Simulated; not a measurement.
# P, HSE06: a self-consistent calculation at fixed positions

Program: an electronic-structure code (development build), plane waves with its own PAW datasets. The system is an isolated atom, molecule or cluster in a periodic box.

## Input

Lengths are in Å, energies in eV and positions fractional. Keys for the starting density, mixing and convergence are left out.

```yaml
crystal:
  lattice:
    - [9.870861, 0.0, 0.0]
    - [0.0, 9.615455, 0.0]
    - [0.0, 0.0, 10.1745]
  atoms:
    - { symbol: P, position: [0.5, 0.5, 0.5], spin: 3.0 }
kpoints:
  mp_grid: { grid: [1, 1, 1], shift: [0, 0, 0] }
magnetization:
  spin_polarized: true
scf:
  occupations: { method: fermi_dirac }
hamiltonian:
  pseudopotentials: { kind: paw }
  xc: hse06
basis:
  ecutwfc: 420
```

## Result

- Free energy: -752.7836 eV per cell, -752.7836 eV per atom (its zero depends on the PAW datasets)
- Valence electrons: 5
- k-points at the start of the run: 1
- Spin: collinear
- Total spin moment of the cell: about 3.0 μB

Electrons near each atom are the smooth valence density's integral over a sphere (radii in Å: P 1.39). The spheres may overlap, only waves up to 11 Å⁻¹ are summed, and the values aren't ionic charges. The spin moments are the program's own, from other spheres that don't overlap.

| Atom | Electrons | Spin moment, μB |
|---|---|---|
| P 1 | 3.74 | 3.00 |

Long-wave Fourier components of the smooth valence density, as its integral over the cell times exp(-iG·r), in electrons:

| h k l | d, Å | Re | Im |
|---|---|---|---|
| 0 0 1 | 10.175 | -4.53 | 0.00 |
| 1 0 0 | 9.871 | -4.51 | 0.00 |
| 0 1 0 | 9.616 | -4.48 | 0.00 |
| 1 0 1 | 7.085 | 4.09 | 0.00 |
| 1 0 -1 | 7.085 | 4.09 | 0.00 |
| 0 1 1 | 6.988 | 4.07 | 0.00 |
| 0 1 -1 | 6.988 | 4.07 | 0.00 |
| 1 1 0 | 6.888 | 4.04 | 0.00 |
| 1 -1 0 | 6.888 | 4.04 | 0.00 |
| 1 1 1 | 5.704 | -3.67 | 0.00 |
| 1 1 -1 | 5.704 | -3.67 | 0.00 |
| 1 -1 1 | 5.704 | -3.67 | 0.00 |
| 1 -1 -1 | 5.704 | -3.67 | 0.00 |
| 0 0 2 | 5.087 | 3.40 | 0.00 |

This state isn't known to be the ground state.
